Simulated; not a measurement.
# V2Fe2O8, PBE +U: a self-consistent calculation at fixed positions

Program: an electronic-structure code (development build), plane waves with its own PAW datasets. The cell is a known structure type with other elements put in, then strained and with its atoms displaced. It was generated, and needn't be a real material.

## Input

Lengths are in Å, energies in eV and positions fractional. Keys for the starting density, mixing and convergence are left out.

```yaml
crystal:
  lattice:
    - [4.90606, -0.137959, -0.290222]
    - [-0.166132, 5.698987, 0.155792]
    - [-0.318897, 0.135793, 4.797029]
  atoms:
    - { symbol: V, position: [0.988923, 0.203039, 0.249794] }
    - { symbol: V, position: [0.987725, 0.809406, 0.729496] }
    - { symbol: Fe, position: [0.505257, 0.329672, 0.748293] }
    - { symbol: Fe, position: [0.491731, 0.67298, 0.225726] }
    - { symbol: O, position: [0.196223, 0.132607, 0.565648] }
    - { symbol: O, position: [0.795055, 0.094971, 0.913234] }
    - { symbol: O, position: [0.759988, 0.892459, 0.424495] }
    - { symbol: O, position: [0.221187, 0.890931, 0.091012] }
    - { symbol: O, position: [0.263422, 0.377372, 0.09367] }
    - { symbol: O, position: [0.740446, 0.386317, 0.408156] }
    - { symbol: O, position: [0.731659, 0.626371, 0.905328] }
    - { symbol: O, position: [0.266874, 0.63893, 0.594494] }
kpoints:
  mp_grid: { grid: [4, 3, 4], shift: [0.0, 0.0, 0.5] }
magnetization:
  spin_polarized: true
scf:
  occupations: { method: fermi_dirac, width: 0.0142 }
hamiltonian:
  pseudopotentials: { kind: paw }
  xc: pbe
  hubbard:
    projectors: all-electron-ortho-atomic
    sites:
      - { species: Fe, l: d, u_eff: 3.02 }
      - { species: V, l: d, u_eff: 1.15 }
      - { species: O, l: p, u_eff: 2.12 }
basis:
  ecutwfc: 420
```

## Result

- Free energy: -19312.5621 eV per cell, -1609.3802 eV per atom (its zero depends on the PAW datasets)
- Energy extrapolated to zero smearing: -19312.5621 eV per cell
- Valence electrons: 106
- k-points at the start of the run: 24
- Spin: collinear
- Total spin moment of the cell: about 0.0 μB

Electrons near each atom are the smooth valence density's integral over a sphere (radii in Å: V 1.40, Fe 1.40, O 0.95). The spheres may overlap, only waves up to 11 Å⁻¹ are summed, and the values aren't ionic charges. The spin moments are the program's own, from other spheres that don't overlap.

| Atom | Electrons | Spin moment, μB |
|---|---|---|
| V 1 | 13.26 | 0.03 |
| V 2 | 13.00 | 0.06 |
| Fe 3 | 15.20 | -3.88 |
| Fe 4 | 15.53 | 3.78 |
| O 5 | 5.74 | -0.08 |
| O 6 | 5.65 | -0.11 |
| O 7 | 5.72 | 0.05 |
| O 8 | 5.63 | 0.15 |
| O 9 | 5.67 | -0.01 |
| O 10 | 5.63 | -0.06 |
| O 11 | 5.68 | -0.02 |
| O 12 | 5.59 | 0.00 |

Long-wave Fourier components of the smooth valence density, as the integral over the cell of the density times exp(-iG·r), in electrons:

| h k l | d, Å | Re | Im |
|---|---|---|---|
| 0 1 0 | 5.686 | -4.72 | 0.34 |
| 1 0 0 | 4.871 | -3.52 | 1.40 |
| 0 0 1 | 4.765 | -0.04 | -0.28 |
| 1 -1 0 | 3.798 | 22.0 | 2.89 |
| 0 1 1 | 3.747 | 1.41 | 1.47 |
| 1 0 -1 | 3.637 | -0.69 | -0.77 |
| 1 1 0 | 3.608 | 21.8 | -0.98 |
| 0 1 -1 | 3.565 | -3.48 | 0.86 |
| 1 0 1 | 3.215 | -4.70 | -0.12 |
| 1 -1 -1 | 3.178 | -31.8 | -0.64 |
| 1 1 -1 | 2.962 | 33.0 | -1.71 |
| 0 2 0 | 2.843 | -21.3 | 1.33 |
| 1 -1 1 | 2.799 | 32.0 | 4.51 |
| 1 1 1 | 2.798 | -31.5 | -1.39 |

This state isn't known to be the ground state.
